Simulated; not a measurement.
# SeK2, PBE: a self-consistent calculation at fixed positions

Program: an electronic-structure code (development build), plane waves with its own PAW datasets. The cell matches entry 1011376 of the Crystallography Open Database, at 1.034 times its volume per atom.

## Input

Lengths are in Å, energies in eV and positions fractional. Keys for the starting density, mixing and convergence are left out.

```yaml
crystal:
  lattice:
    - [0.0, 3.881235, 3.881235]
    - [3.881235, 0.0, 3.881235]
    - [3.881235, 3.881235, 0.0]
  atoms:
    - { symbol: Se, position: [0.0, 0.0, 0.0] }
    - { symbol: K, position: [0.25, 0.25, 0.25] }
    - { symbol: K, position: [0.75, 0.75, 0.75] }
kpoints:
  mp_grid: { grid: [4, 4, 4], shift: [0.0, 0.0, 0.0] }
magnetization:
  spin_polarized: false
scf:
  occupations: { method: fermi_dirac, width: 0.0468 }
  lower_state_search: "off"
hamiltonian:
  pseudopotentials: { kind: paw }
  xc: pbe
basis:
  ecutwfc: 420
```

## Result

- Free energy: -8547.9742 eV per cell, -2849.3247 eV per atom (its zero depends on the PAW datasets)
- Energy extrapolated to zero smearing: -8547.9742 eV per cell
- Valence electrons: 34
- k-points at the start of the run: 8
- Spin: not polarised

Electrons near each atom are the smooth valence density's integral over a sphere (radii in Å: Se 1.40, K 1.40). The spheres may overlap, only waves up to 11 Å⁻¹ are summed, and the values aren't ionic charges.

| Atom | Electrons |
|---|---|
| Se 1 | 15.01 |
| K 2 | 7.83 |
| K 3 | 7.83 |

Long-wave Fourier components of the smooth valence density, as its integral over the cell times exp(-iG·r), in electrons:

| h k l | d, Å | Re | Im |
|---|---|---|---|
| 0 0 1 | 4.482 | 13.6 | 0.00 |
| 0 1 0 | 4.482 | 13.6 | 0.00 |
| 1 0 0 | 4.482 | 13.6 | 0.00 |
| 1 1 1 | 4.482 | 13.6 | 0.00 |
| 0 1 1 | 3.881 | 0.46 | 0.00 |
| 1 0 1 | 3.881 | 0.46 | 0.00 |
| 1 1 0 | 3.881 | 0.46 | 0.00 |
| 0 1 -1 | 2.744 | 19.5 | 0.00 |
| 1 0 -1 | 2.744 | 19.5 | 0.00 |
| 1 1 2 | 2.744 | 19.5 | 0.00 |
| 1 2 1 | 2.744 | 19.5 | 0.00 |
| 1 -1 0 | 2.744 | 19.5 | 0.00 |
| 2 1 1 | 2.744 | 19.5 | 0.00 |
| 0 1 2 | 2.341 | 8.88 | 0.00 |

This state isn't known to be the ground state.
